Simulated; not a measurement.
# Pd2LaAl3, a composed functional: a self-consistent calculation at fixed positions

Program: an electronic-structure code (development build), plane waves with its own PAW datasets. The cell matches entry 1522022 of the Crystallography Open Database, at 1.001 times its volume per atom.

## Input

Lengths are in Å, energies in eV and positions fractional. Keys for the starting density, mixing and convergence are left out.

```yaml
crystal:
  lattice:
    - [5.510094, 0.0, 0.0]
    - [-2.755047, 4.771884, 0.0]
    - [0.0, 0.0, 4.228164]
  atoms:
    - { symbol: Pd, position: [0.3333, 0.6667, 0.0] }
    - { symbol: Pd, position: [0.6666, 0.3333, 0.0] }
    - { symbol: La, position: [0.0, 0.0, 0.0] }
    - { symbol: Al, position: [0.5, 0.0, 0.5] }
    - { symbol: Al, position: [0.5, 0.5, 0.5] }
    - { symbol: Al, position: [0.0, 0.5, 0.5] }
kpoints:
  mp_grid: { grid: [2, 2, 3], shift: [0, 0, 0] }
magnetization:
  spin_polarized: false
scf:
  occupations: { method: fermi_dirac, width: 0.018 }
hamiltonian:
  pseudopotentials: { kind: paw }
  xc: { exchange: pbe, correlation: pbe, exx: { coeff: 0.418 } }
basis:
  ecutwfc: 420
```

## Result

The hybrid ran on the mesh above. Its free energy and density were then corrected to a 4×4×4 mesh, by adding the change that a PBE run showed between the two meshes.

- Free energy: -21829.3946 eV per cell, -3638.2324 eV per atom (its zero depends on the PAW datasets)
- Valence electrons: 56
- k-points at the start of the run: 6
- Spin: not polarised

Electrons near each atom are the smooth valence density's integral over a sphere (radii in Å: Pd 1.40, La 1.40, Al 1.40). The spheres may overlap, only waves up to 11 Å⁻¹ are summed, and the values aren't ionic charges.

| Atom | Electrons |
|---|---|
| Pd 1 | 17.53 |
| Pd 2 | 17.53 |
| La 3 | 8.13 |
| Al 4 | 2.22 |
| Al 5 | 2.21 |
| Al 6 | 2.21 |

Long-wave Fourier components of the smooth valence density, as its integral over the cell times exp(-iG·r), in electrons:

| h k l | d, Å | Re | Im |
|---|---|---|---|
| 0 1 0 | 4.772 | -9.61 | 0.00 |
| 1 0 0 | 4.772 | -9.64 | 0.00 |
| 1 -1 0 | 4.772 | -9.64 | 0.00 |
| 0 0 1 | 4.228 | 31.1 | 0.00 |
| 0 1 1 | 3.165 | -7.31 | 0.00 |
| 0 1 -1 | 3.165 | -7.31 | 0.00 |
| 1 0 1 | 3.165 | -7.31 | 0.00 |
| 1 0 -1 | 3.165 | -7.31 | 0.00 |
| 1 -1 1 | 3.165 | -7.31 | 0.00 |
| 1 -1 -1 | 3.165 | -7.31 | 0.00 |
| 1 1 0 | 2.755 | 24.7 | 0.01 |
| 1 -2 0 | 2.755 | 24.7 | 0.01 |
| 2 -1 0 | 2.755 | 24.7 | 0.01 |
| 0 2 0 | 2.386 | -6.84 | 0.00 |

This state isn't known to be the ground state.
